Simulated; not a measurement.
# Sb3Lu, a composed functional: a self-consistent calculation at fixed positions

Program: an electronic-structure code (development build), plane waves with its own PAW datasets. The cell is a known structure type with other elements put in, at an estimated volume, with no exact symmetry. It was generated, and needn't be a real material.

## Input

Lengths are in Å, energies in eV and positions fractional. Keys for the starting density, mixing and convergence are left out.

```yaml
crystal:
  lattice:
    - [4.46875253, -0.02594888, -0.01229467]
    - [-0.02594888, 4.52867968, 0.02766758]
    - [-0.01229467, 0.02766758, 4.49074962]
  atoms:
    - { symbol: Sb, position: [0.056719, 0.533289, 0.452129] }
    - { symbol: Sb, position: [0.409027, 0.005575, 0.497742] }
    - { symbol: Sb, position: [0.457554, 0.438002, 0.998007] }
    - { symbol: Lu, position: [0.013932, 0.979066, 0.982492] }
kpoints:
  mp_grid: { grid: [4, 4, 4], shift: [0.0, 0.5, 0.0] }
magnetization:
  spin_polarized: false
scf:
  occupations: { method: fermi_dirac }
  lower_state_search: "off"
hamiltonian:
  pseudopotentials: { kind: paw }
  xc:
    exchange: { pbe: { weight: 1.0, kappa: 1.266, mu: 0.1287 } }
    correlation: lyp
basis:
  ecutwfc: 420
```

## Result

- Free energy: -33800.2649 eV per cell, -8450.0662 eV per atom (its zero depends on the PAW datasets)
- Energy extrapolated to zero smearing: -33800.2287 eV per cell
- Valence electrons: 70
- k-points at the start of the run: 32
- Spin: not polarised

Electrons near each atom are the smooth valence density's integral over a sphere (radii in Å: Sb 1.40, Lu 1.40). The spheres may overlap, only waves up to 11 Å⁻¹ are summed, and the values aren't ionic charges.

| Atom | Electrons |
|---|---|
| Sb 1 | 13.38 |
| Sb 2 | 13.41 |
| Sb 3 | 13.32 |
| Lu 4 | 23.09 |

Long-wave Fourier components of the smooth valence density, as its integral over the cell times exp(-iG·r), in electrons:

| h k l | d, Å | Re | Im |
|---|---|---|---|
| 0 1 0 | 4.528 | 10.1 | 0.33 |
| 0 0 1 | 4.490 | 9.51 | -1.17 |
| 1 0 0 | 4.468 | 10.5 | -15.1 |
| 0 1 1 | 3.208 | 8.60 | 1.62 |
| 1 -1 0 | 3.199 | 9.71 | -9.08 |
| 1 0 -1 | 3.176 | 8.85 | 4.71 |
| 0 1 -1 | 3.169 | 7.81 | -7.13 |
| 1 1 0 | 3.163 | 9.14 | 6.56 |
| 1 0 1 | 3.159 | 7.23 | 3.37 |
| 1 -1 -1 | 2.621 | 36.3 | -5.21 |
| 1 1 1 | 2.591 | 35.7 | 9.22 |
| 1 -1 1 | 2.590 | 37.3 | 3.11 |
| 1 1 -1 | 2.580 | 33.4 | 1.56 |
| 0 2 0 | 2.264 | 31.3 | 5.15 |

This state isn't known to be the ground state.
